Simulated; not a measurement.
# Tl4Se4, r2SCAN: a self-consistent calculation at fixed positions

Program: an electronic-structure code (development build), plane waves with its own PAW datasets. The cell is strained, with displaced atoms. It was generated, and needn't be a real material.

## Input

Lengths are in Å, energies in eV and positions fractional. Keys for the starting density, mixing and convergence are left out.

```yaml
crystal:
  lattice:
    - [-3.970244, 3.85056, 3.431424]
    - [3.980337, -3.844793, 3.43638]
    - [3.919919, 3.794468, -3.424816]
  atoms:
    - { symbol: Tl, position: [0.262477, 0.269658, 0.026087] }
    - { symbol: Tl, position: [0.74734, 0.738073, 0.009453] }
    - { symbol: Tl, position: [0.687625, 0.231401, 0.480707] }
    - { symbol: Tl, position: [0.260106, 0.765446, 0.511939] }
    - { symbol: Se, position: [0.700595, 0.182071, 0.868116] }
    - { symbol: Se, position: [0.153923, 0.30457, 0.52377] }
    - { symbol: Se, position: [0.358422, 0.846175, 0.152347] }
    - { symbol: Se, position: [0.850613, 0.68128, 0.498752] }
kpoints:
  mp_grid: { grid: [4, 4, 4], shift: [0.0, 0.0, 0.0] }
magnetization:
  spin_polarized: false
scf:
  occupations: { method: fermi_dirac }
  lower_state_search: "off"
hamiltonian:
  pseudopotentials: { kind: paw }
  xc: r2scan
basis:
  ecutwfc: 500
```

## Result

- Free energy: -67748.1056 eV per cell, -8468.5132 eV per atom (its zero depends on the PAW datasets)
- Energy extrapolated to zero smearing: -67748.1028 eV per cell
- Valence electrons: 116
- k-points at the start of the run: 36
- Spin: not polarised

Electrons near each atom are the smooth valence density's integral over a sphere (radii in Å: Tl 1.40, Se 1.40). The spheres may overlap, only waves up to 11 Å⁻¹ are summed, and the values aren't ionic charges.

| Atom | Electrons |
|---|---|
| Tl 1 | 11.19 |
| Tl 2 | 11.18 |
| Tl 3 | 11.58 |
| Tl 4 | 11.41 |
| Se 5 | 15.07 |
| Se 6 | 14.98 |
| Se 7 | 15.26 |
| Se 8 | 15.14 |

Long-wave Fourier components of the smooth valence density, as the integral over the cell of the density times exp(-iG·r), in electrons:

| h k l | d, Å | Re | Im |
|---|---|---|---|
| 1 -1 0 | 5.529 | -12.5 | -1.45 |
| 0 0 1 | 5.458 | -10.4 | -1.91 |
| 0 1 0 | 5.191 | 3.30 | -1.68 |
| 1 0 -1 | 5.175 | -4.46 | -1.88 |
| 1 0 0 | 5.113 | -2.34 | 1.47 |
| 0 1 -1 | 5.104 | -2.94 | 1.18 |
| 1 -1 -1 | 3.950 | 7.40 | 4.39 |
| 1 -1 1 | 3.822 | 2.79 | 5.30 |
| 1 1 -1 | 3.434 | 14.9 | -5.80 |
| 1 -2 0 | 3.140 | -35.5 | 2.40 |
| 2 -1 -1 | 3.136 | -33.7 | 1.07 |
| 0 1 1 | 3.116 | 26.8 | -3.43 |
| 1 0 -2 | 3.108 | 37.3 | 0.84 |
| 2 -1 0 | 3.089 | 36.6 | -2.93 |

This state isn't known to be the ground state.
